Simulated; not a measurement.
# Na2Be2H2, r2SCAN: a self-consistent calculation at fixed positions

Program: an electronic-structure code (development build), plane waves with its own PAW datasets. The cell is a known structure type with other elements put in, at an estimated volume. It was generated, and needn't be a real material.

## Input

Lengths are in Å, energies in eV and positions fractional. Keys for the starting density, mixing and convergence are left out.

```yaml
crystal:
  lattice:
    - [3.373678, 0.0, 0.0]
    - [-1.686839, 2.921693, 0.0]
    - [0.0, 0.0, 7.902531]
  atoms:
    - { symbol: Na, position: [0.0, 0.0, 0.0] }
    - { symbol: Na, position: [0.0, 0.0, 0.5] }
    - { symbol: Be, position: [0.3333, 0.6667, 0.75] }
    - { symbol: Be, position: [0.6666, 0.3333, 0.25] }
    - { symbol: H, position: [0.3333, 0.6667, 0.25] }
    - { symbol: H, position: [0.6666, 0.3333, 0.75] }
kpoints:
  mp_grid: { grid: [6, 6, 3], shift: [0.0, 0.0, 0.0] }
magnetization:
  spin_polarized: false
scf:
  occupations: { method: fermi_dirac, width: 0.0392 }
  lower_state_search: "off"
hamiltonian:
  pseudopotentials: { kind: paw }
  xc: r2scan
basis:
  ecutwfc: 500
```

## Result

- Free energy: -3190.9531 eV per cell, -531.8255 eV per atom (its zero depends on the PAW datasets)
- Energy extrapolated to zero smearing: -3190.9473 eV per cell
- Valence electrons: 24
- k-points at the start of the run: 26
- Spin: not polarised

Electrons near each atom are the smooth valence density's integral over a sphere (radii in Å: Na 1.40, Be 1.31, H 0.66). The spheres may overlap, only waves up to 11 Å⁻¹ are summed, and the values aren't ionic charges.

| Atom | Electrons |
|---|---|
| Na 1 | 8.41 |
| Na 2 | 8.41 |
| Be 3 | 1.47 |
| Be 4 | 1.47 |
| H 5 | 0.57 |
| H 6 | 0.57 |

Long-wave Fourier components of the smooth valence density, as its integral over the cell times exp(-iG·r), in electrons:

| h k l | d, Å | Re | Im |
|---|---|---|---|
| 0 0 2 | 3.951 | 11.2 | 0.00 |
| 0 1 0 | 2.922 | 12.1 | 0.00 |
| 1 0 0 | 2.922 | 12.1 | 0.00 |
| 1 -1 0 | 2.922 | 12.1 | 0.00 |
| 0 1 1 | 2.740 | 0.50 | 0.00 |
| 0 1 -1 | 2.740 | -0.50 | 0.00 |
| 1 0 1 | 2.740 | -0.50 | 0.00 |
| 1 0 -1 | 2.740 | 0.50 | 0.00 |
| 1 -1 1 | 2.740 | 0.50 | 0.00 |
| 1 -1 -1 | 2.740 | -0.50 | 0.00 |
| 0 1 2 | 2.349 | 12.5 | 0.00 |
| 0 1 -2 | 2.349 | 12.5 | 0.00 |
| 1 0 2 | 2.349 | 12.5 | 0.00 |
| 1 0 -2 | 2.349 | 12.5 | 0.00 |

This state isn't known to be the ground state.
